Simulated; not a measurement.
# LaCoO3, r2SCAN with spin-orbit coupling: a self-consistent calculation at fixed positions

Program: an electronic-structure code (development build), plane waves with its own PAW datasets. The cell matches entry 4124852 of the Crystallography Open Database, at 0.985 times its volume per atom.

## Input

Lengths are in Å, energies in eV and positions fractional. Keys for the starting density, mixing and convergence are left out.

```yaml
crystal:
  lattice:
    - [3.800662, 0.0, 0.0]
    - [0.0, 3.800662, 0.0]
    - [0.0, 0.0, 3.800662]
  atoms:
    - { symbol: La, position: [0.0, 0.0, 0.0] }
    - { symbol: Co, position: [0.5, 0.5, 0.5], spin: 3, spin_axis: [0.0, 0.0, 1.0] }
    - { symbol: O, position: [0.5, 0.5, 0.0] }
    - { symbol: O, position: [0.0, 0.5, 0.5] }
    - { symbol: O, position: [0.5, 0.0, 0.5] }
kpoints:
  mp_grid: { grid: [5, 5, 5], shift: [0.0, 0.0, 0.0] }
magnetization:
  noncollinear: true
  spin_orbit: true
scf:
  occupations: { method: fermi_dirac }
hamiltonian:
  pseudopotentials: { kind: paw_fr }
  xc: r2scan
basis:
  ecutwfc: 500
```

## Result

- Free energy: -13091.2507 eV per cell, -2618.2501 eV per atom (its zero depends on the PAW datasets)
- Energy extrapolated to zero smearing: -13091.2035 eV per cell
- Valence electrons: 46
- k-points at the start of the run: 18
- Spin: spinor wavefunctions
- Total spin moment of the cell: about (0.0, 0.0, 1.0) μB

Electrons near each atom are the smooth valence density's integral over a sphere (radii in Å: La 1.40, Co 1.39, O 0.95). The spheres may overlap, only waves up to 11 Å⁻¹ are summed, and the values aren't ionic charges. The spin moments are the program's own, under a smooth weight round each atom that overlaps its neighbours', so an atom can show some of a neighbour's spin and they needn't add up to the total.

| Atom | Electrons | Spin moment (x, y, z), μB |
|---|---|---|
| La 1 | 8.14 | 0.00, 0.00, 0.00 |
| Co 2 | 17.98 | 0.00, 0.00, 1.01 |
| O 3 | 5.76 | 0.00, 0.00, 0.08 |
| O 4 | 5.76 | 0.00, 0.00, 0.08 |
| O 5 | 5.76 | 0.00, 0.00, 0.08 |

Long-wave Fourier components of the smooth valence density, as its integral over the cell times exp(-iG·r), in electrons:

| h k l | d, Å | Re | Im |
|---|---|---|---|
| 0 0 1 | 3.801 | -13.2 | 0.00 |
| 0 1 0 | 3.801 | -13.2 | 0.00 |
| 1 0 0 | 3.801 | -13.2 | 0.00 |
| 0 1 1 | 2.688 | 10.8 | 0.00 |
| 0 1 -1 | 2.688 | 10.8 | 0.00 |
| 1 0 1 | 2.688 | 10.8 | 0.00 |
| 1 0 -1 | 2.688 | 10.8 | 0.00 |
| 1 1 0 | 2.688 | 10.8 | 0.00 |
| 1 -1 0 | 2.688 | 10.8 | 0.00 |
| 1 1 1 | 2.194 | 1.97 | 0.00 |
| 1 1 -1 | 2.194 | 1.97 | 0.00 |
| 1 -1 1 | 2.194 | 1.97 | 0.00 |
| 1 -1 -1 | 2.194 | 1.97 | 0.00 |
| 0 0 2 | 1.900 | 18.7 | 0.00 |

A later search on this cell and these settings reached a state 4.5 meV per atom lower, so the state above isn't the ground state.
